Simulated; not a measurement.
# Ni5K, PBE: a self-consistent calculation at fixed positions

Program: an electronic-structure code (development build), plane waves with its own PAW datasets. The cell is a known structure type with other elements put in, then strained and with its atoms displaced. It was generated, and needn't be a real material.

## Input

Lengths are in Å, energies in eV and positions fractional. Keys for the starting density, mixing and convergence are left out.

```yaml
crystal:
  lattice:
    - [2.548141, 4.283097, -0.011191]
    - [-2.613617, 4.3209, -0.024719]
    - [0.010709, -0.016413, 3.964536]
  atoms:
    - { symbol: Ni, position: [0.474629, 0.540377, 0.513121] }
    - { symbol: Ni, position: [0.515532, 0.944158, 0.466654] }
    - { symbol: Ni, position: [0.001555, 0.503178, 0.534254] }
    - { symbol: Ni, position: [0.340977, 0.39869, 0.037374] }
    - { symbol: Ni, position: [0.667558, 0.656121, 0.97922] }
    - { symbol: K, position: [0.957401, 0.945236, 0.062471] }
kpoints:
  mp_grid: { grid: [4, 4, 5], shift: [0.0, 0.0, 0.5] }
magnetization:
  spin_polarized: false
scf:
  occupations: { method: fermi_dirac }
  lower_state_search: "off"
hamiltonian:
  pseudopotentials: { kind: paw }
  xc: pbe
basis:
  ecutwfc: 420
```

## Result

- Free energy: -30732.3840 eV per cell, -5122.0640 eV per atom (its zero depends on the PAW datasets)
- Energy extrapolated to zero smearing: -30732.1790 eV per cell
- Valence electrons: 99
- k-points at the start of the run: 42
- Spin: not polarised

Electrons near each atom are the smooth valence density's integral over a sphere (radii in Å: Ni 1.38, K 1.40). The spheres may overlap, only waves up to 11 Å⁻¹ are summed, and the values aren't ionic charges.

| Atom | Electrons |
|---|---|
| Ni 1 | 18.00 |
| Ni 2 | 17.74 |
| Ni 3 | 17.69 |
| Ni 4 | 17.70 |
| Ni 5 | 17.84 |
| K 6 | 8.17 |

Long-wave Fourier components of the smooth valence density, as its integral over the cell times exp(-iG·r), in electrons:

| h k l | d, Å | Re | Im |
|---|---|---|---|
| 0 1 0 | 4.455 | -31.2 | 15.6 |
| 1 0 0 | 4.397 | -25.2 | 1.07 |
| 1 1 0 | 4.301 | -17.7 | 0.45 |
| 0 0 1 | 3.964 | -9.18 | -2.61 |
| 0 1 -1 | 2.975 | 2.24 | 3.48 |
| 0 1 1 | 2.949 | -1.93 | -10.2 |
| 1 0 1 | 2.945 | 0.71 | 6.32 |
| 1 0 -1 | 2.944 | 7.11 | -0.83 |
| 1 1 -1 | 2.927 | 4.36 | 9.08 |
| 1 1 1 | 2.903 | 14.5 | 6.66 |
| 1 -1 0 | 2.581 | 16.1 | 13.6 |
| 1 2 0 | 2.523 | 13.2 | -7.99 |
| 2 1 0 | 2.491 | 13.2 | -0.52 |
| 0 2 0 | 2.228 | 31.7 | 3.98 |

This state isn't known to be the ground state.
